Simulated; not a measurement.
# K3Ge, a composed functional: a self-consistent calculation at fixed positions

Program: an electronic-structure code (development build), plane waves with its own PAW datasets. The cell is a known structure type with other elements put in, then strained and with its atoms displaced. It was generated, and needn't be a real material.

## Input

Lengths are in Å, energies in eV and positions fractional. Keys for the starting density, mixing and convergence are left out.

```yaml
crystal:
  lattice:
    - [-0.115329, 4.191952, 4.048292]
    - [4.152369, -0.001371, 3.934334]
    - [4.242216, 4.167841, -0.091218]
  atoms:
    - { symbol: K, position: [0.512623, 0.491884, 0.495026] }
    - { symbol: K, position: [0.757006, 0.756432, 0.751102] }
    - { symbol: Ge, position: [0.998838, 0.992772, 0.99622] }
    - { symbol: K, position: [0.24418, 0.248716, 0.26361] }
kpoints:
  mp_grid: { grid: [4, 4, 4], shift: [0.0, 0.5, 0.0] }
magnetization:
  spin_polarized: false
scf:
  occupations: { method: fermi_dirac, width: 0.0604 }
  lower_state_search: "off"
hamiltonian:
  pseudopotentials: { kind: paw }
  xc: { exchange: r2scan, correlation: pbesol }
basis:
  ecutwfc: 500
```

## Result

- Free energy: -8945.2417 eV per cell, -2236.3104 eV per atom (its zero depends on the PAW datasets)
- Energy extrapolated to zero smearing: -8945.1903 eV per cell
- Valence electrons: 41
- k-points at the start of the run: 32
- Spin: not polarised

Electrons near each atom are the smooth valence density's integral over a sphere (radii in Å: K 1.40, Ge 1.40). The spheres may overlap, only waves up to 11 Å⁻¹ are summed, and the values aren't ionic charges.

| Atom | Electrons |
|---|---|
| K 1 | 7.84 |
| K 2 | 7.85 |
| Ge 3 | 12.65 |
| K 4 | 7.86 |

Long-wave Fourier components of the smooth valence density, as its integral over the cell times exp(-iG·r), in electrons:

| h k l | d, Å | Re | Im |
|---|---|---|---|
| 1 0 0 | 4.894 | 5.97 | 0.63 |
| 0 0 1 | 4.857 | 4.85 | 0.10 |
| 0 1 0 | 4.717 | 5.70 | 0.20 |
| 1 1 1 | 4.716 | 5.02 | 0.93 |
| 0 1 1 | 4.251 | 5.08 | 2.11 |
| 1 0 1 | 4.181 | 5.07 | 0.68 |
| 1 1 0 | 4.033 | 5.02 | 0.67 |
| 1 0 -1 | 3.001 | 24.5 | -0.29 |
| 1 -1 0 | 2.989 | 24.5 | -0.89 |
| 1 1 2 | 2.972 | 24.4 | 0.01 |
| 2 1 1 | 2.910 | 24.0 | -0.26 |
| 0 1 -1 | 2.895 | 23.9 | 0.59 |
| 1 2 1 | 2.856 | 23.6 | 0.61 |
| 1 -1 -1 | 2.589 | 3.81 | 0.14 |

This state isn't known to be the ground state.
